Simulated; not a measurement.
# S8Au4, r2SCAN: a self-consistent calculation at fixed positions

Program: an electronic-structure code (development build), plane waves with its own PAW datasets. The cell is a known structure type with other elements put in, then strained and with its atoms displaced. It was generated, and needn't be a real material.

## Input

Lengths are in Å, energies in eV and positions fractional. Keys for the starting density, mixing and convergence are left out.

```yaml
crystal:
  lattice:
    - [6.428821, 0.168878, -0.110407]
    - [-2.912774, 5.723822, 0.077692]
    - [-0.36227, -2.082164, 6.252285]
  atoms:
    - { symbol: S, position: [0.412297, 0.468927, 0.23962] }
    - { symbol: S, position: [0.637813, 0.52744, 0.744807] }
    - { symbol: Au, position: [0.276203, 0.285408, 0.500263] }
    - { symbol: Au, position: [0.665627, 0.659335, 0.4829] }
    - { symbol: S, position: [0.346048, 0.946331, 0.252996] }
    - { symbol: S, position: [0.637442, 0.027084, 0.740605] }
    - { symbol: S, position: [0.17062, 0.004472, 0.718271] }
    - { symbol: S, position: [0.9206, 0.008774, 0.32471] }
    - { symbol: S, position: [0.149302, 0.494547, 0.695798] }
    - { symbol: S, position: [0.875625, 0.482974, 0.28488] }
    - { symbol: Au, position: [0.318413, 0.775007, 0.48878] }
    - { symbol: Au, position: [0.65332, 0.257015, 0.526333] }
kpoints:
  mp_grid: { grid: [3, 3, 3], shift: [0.5, 0.0, 0.0] }
magnetization:
  spin_polarized: false
scf:
  occupations: { method: fermi_dirac, width: 0.0697 }
  lower_state_search: "off"
hamiltonian:
  pseudopotentials: { kind: paw }
  xc: r2scan
basis:
  ecutwfc: 500
```

## Result

- Free energy: -59882.7454 eV per cell, -4990.2288 eV per atom (its zero depends on the PAW datasets)
- Energy extrapolated to zero smearing: -59882.6660 eV per cell
- Valence electrons: 124
- k-points at the start of the run: 14
- Spin: not polarised

Electrons near each atom are the smooth valence density's integral over a sphere (radii in Å: S 1.32, Au 1.40). The spheres may overlap, only waves up to 11 Å⁻¹ are summed, and the values aren't ionic charges.

| Atom | Electrons |
|---|---|
| S 1 | 6.22 |
| S 2 | 6.26 |
| Au 3 | 18.78 |
| Au 4 | 18.98 |
| S 5 | 5.70 |
| S 6 | 5.53 |
| S 7 | 5.23 |
| S 8 | 5.36 |
| S 9 | 5.60 |
| S 10 | 5.25 |
| Au 11 | 18.57 |
| Au 12 | 18.71 |

Long-wave Fourier components of the smooth valence density, as its integral over the cell times exp(-iG·r), in electrons:

| h k l | d, Å | Re | Im |
|---|---|---|---|
| 0 0 1 | 6.255 | -72.5 | 0.05 |
| 1 0 0 | 5.676 | -27.2 | -4.96 |
| 0 1 0 | 5.513 | -10.5 | -2.75 |
| 1 -1 0 | 5.406 | 4.41 | -6.86 |
| 0 1 -1 | 4.970 | 3.87 | 1.22 |
| 1 0 -1 | 4.729 | 23.6 | 4.94 |
| 1 -1 1 | 4.316 | -3.28 | 0.69 |
| 1 -1 -1 | 3.896 | -3.99 | 6.56 |
| 1 0 1 | 3.821 | 17.8 | 1.63 |
| 0 1 1 | 3.617 | 12.5 | 2.98 |
| 1 1 -1 | 3.345 | 0.50 | 7.41 |
| 1 1 0 | 3.267 | 5.54 | -8.69 |
| 2 -1 0 | 3.201 | 11.3 | 4.76 |
| 0 1 -2 | 3.175 | 0.71 | -2.46 |

This state isn't known to be the ground state.
